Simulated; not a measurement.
# W2Cu2S8, PBEsol: a self-consistent calculation at fixed positions

Program: an electronic-structure code (development build), plane waves with its own PAW datasets. The cell is a known structure type with other elements put in, then strained and with its atoms displaced. It was generated, and needn't be a real material.

## Input

Lengths are in Å, energies in eV and positions fractional. Keys for the starting density, mixing and convergence are left out.

```yaml
crystal:
  lattice:
    - [5.739608, 0.030441, 0.015971]
    - [0.928554, 7.143603, 0.069531]
    - [-0.240865, -0.099541, 6.015433]
  atoms:
    - { symbol: W, position: [0.003789, 0.170225, 0.248439] }
    - { symbol: W, position: [0.022497, 0.818396, 0.755086] }
    - { symbol: Cu, position: [0.491892, 0.664607, 0.210204] }
    - { symbol: Cu, position: [0.499325, 0.332936, 0.73278] }
    - { symbol: S, position: [0.241783, 0.359176, 0.426217] }
    - { symbol: S, position: [0.769949, 0.633254, 0.583923] }
    - { symbol: S, position: [0.228487, 0.88228, 0.403397] }
    - { symbol: S, position: [0.777071, 0.128526, 0.573162] }
    - { symbol: S, position: [0.749488, 0.383571, 0.11191] }
    - { symbol: S, position: [0.236746, 0.618464, 0.92003] }
    - { symbol: S, position: [0.7799, 0.917462, 0.039906] }
    - { symbol: S, position: [0.191065, 0.099575, 0.940311] }
kpoints:
  mp_grid: { grid: [3, 3, 3], shift: [0.5, 0.0, 0.5] }
magnetization:
  spin_polarized: false
scf:
  occupations: { method: fermi_dirac }
  lower_state_search: "off"
hamiltonian:
  pseudopotentials: { kind: paw }
  xc: pbesol
basis:
  ecutwfc: 420
```

## Result

- Free energy: -40770.4034 eV per cell, -3397.5336 eV per atom (its zero depends on the PAW datasets)
- Energy extrapolated to zero smearing: -40770.2862 eV per cell
- Valence electrons: 114
- k-points at the start of the run: 14
- Spin: not polarised

Electrons near each atom are the smooth valence density's integral over a sphere (radii in Å: W 1.40, Cu 1.40, S 1.32). The spheres may overlap, only waves up to 11 Å⁻¹ are summed, and the values aren't ionic charges.

| Atom | Electrons |
|---|---|
| W 1 | 12.87 |
| W 2 | 12.85 |
| Cu 3 | 18.39 |
| Cu 4 | 18.36 |
| S 5 | 5.29 |
| S 6 | 5.19 |
| S 7 | 5.31 |
| S 8 | 5.31 |
| S 9 | 5.48 |
| S 10 | 5.73 |
| S 11 | 5.31 |
| S 12 | 5.42 |

Long-wave Fourier components of the smooth valence density, as its integral over the cell times exp(-iG·r), in electrons:

| h k l | d, Å | Re | Im |
|---|---|---|---|
| 0 1 0 | 7.139 | -5.39 | -0.58 |
| 0 0 1 | 6.017 | 3.16 | -0.16 |
| 1 0 0 | 5.684 | -6.85 | -2.57 |
| 1 1 0 | 4.769 | 30.9 | -0.01 |
| 0 1 -1 | 4.617 | -7.81 | 6.53 |
| 0 1 1 | 4.585 | 8.36 | 5.53 |
| 1 0 -1 | 4.208 | -0.54 | -0.58 |
| 1 -1 0 | 4.182 | 24.4 | -0.42 |
| 1 0 1 | 4.059 | -1.73 | -0.34 |
| 1 1 -1 | 3.802 | 46.8 | -3.14 |
| 1 1 1 | 3.675 | -39.0 | -5.08 |
| 0 2 0 | 3.569 | -23.2 | -1.33 |
| 1 -1 -1 | 3.471 | -38.6 | 5.69 |
| 1 -1 1 | 3.399 | 40.5 | 5.12 |

This state isn't known to be the ground state.
